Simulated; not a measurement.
# Ni6C2, LDA: a self-consistent calculation at fixed positions

Program: an electronic-structure code (development build), plane waves with its own PAW datasets. The cell is a slab in vacuum. It was generated, and needn't be a real material.

## Input

Lengths are in Å, energies in eV and positions fractional. Keys for the starting density, mixing and convergence are left out.

```yaml
crystal:
  lattice:
    - [4.96433, 0.0, 0.0]
    - [2.050418, -4.065089, 0.0]
    - [0.0, 0.0, 12.836324]
  atoms:
    - { symbol: Ni, position: [0.712034, 0.642784, 0.08122] }
    - { symbol: Ni, position: [0.466323, 0.770949, 0.289039] }
    - { symbol: Ni, position: [0.589587, 0.153152, 0.164731] }
    - { symbol: Ni, position: [0.229527, 0.215677, 0.028547] }
    - { symbol: Ni, position: [0.125528, 0.771844, 0.118738] }
    - { symbol: Ni, position: [0.074627, 0.301963, 0.216874] }
    - { symbol: C, position: [0.844311, 0.743242, 0.188353] }
    - { symbol: C, position: [0.525277, 0.390602, 0.049674] }
kpoints:
  mp_grid: { grid: [4, 5, 1], shift: [0.5, 0.5, 0.0] }
magnetization:
  spin_polarized: false
scf:
  occupations: { method: fermi_dirac }
  lower_state_search: "off"
hamiltonian:
  pseudopotentials: { kind: paw }
  xc: lda
basis:
  ecutwfc: 420
```

## Result

- Free energy: -35116.4571 eV per cell, -4389.5571 eV per atom (its zero depends on the PAW datasets)
- Energy extrapolated to zero smearing: -35116.3147 eV per cell
- Valence electrons: 116
- k-points at the start of the run: 10
- Spin: not polarised

Electrons near each atom are the smooth valence density's integral over a sphere (radii in Å: Ni 1.38, C 1.06). The spheres may overlap, only waves up to 11 Å⁻¹ are summed, and the values aren't ionic charges.

| Atom | Electrons |
|---|---|
| Ni 1 | 18.60 |
| Ni 2 | 17.17 |
| Ni 3 | 18.57 |
| Ni 4 | 17.57 |
| Ni 5 | 18.19 |
| Ni 6 | 17.83 |
| C 7 | 4.48 |
| C 8 | 3.78 |

Long-wave Fourier components of the smooth valence density, as its integral over the cell times exp(-iG·r), in electrons:

| h k l | d, Å | Re | Im |
|---|---|---|---|
| 0 0 1 | 12.836 | 59.4 | -78.2 |
| 0 0 2 | 6.418 | -12.1 | -55.1 |
| 1 0 0 | 4.432 | -6.50 | -10.3 |
| 0 0 3 | 4.279 | -10.9 | -13.2 |
| 1 0 1 | 4.190 | 1.03 | 0.66 |
| 1 0 -1 | 4.190 | 7.61 | -10.7 |
| 0 1 0 | 4.065 | -0.74 | 1.35 |
| 1 1 0 | 4.035 | -21.9 | -15.5 |
| 0 1 1 | 3.875 | 2.38 | -7.91 |
| 0 1 -1 | 3.875 | -7.97 | -5.42 |
| 1 1 1 | 3.849 | -25.1 | 12.7 |
| 1 1 -1 | 3.849 | -3.85 | -8.07 |
| 1 0 2 | 3.647 | 8.15 | -11.9 |
| 1 0 -2 | 3.647 | 0.09 | 5.52 |

This state isn't known to be the ground state.
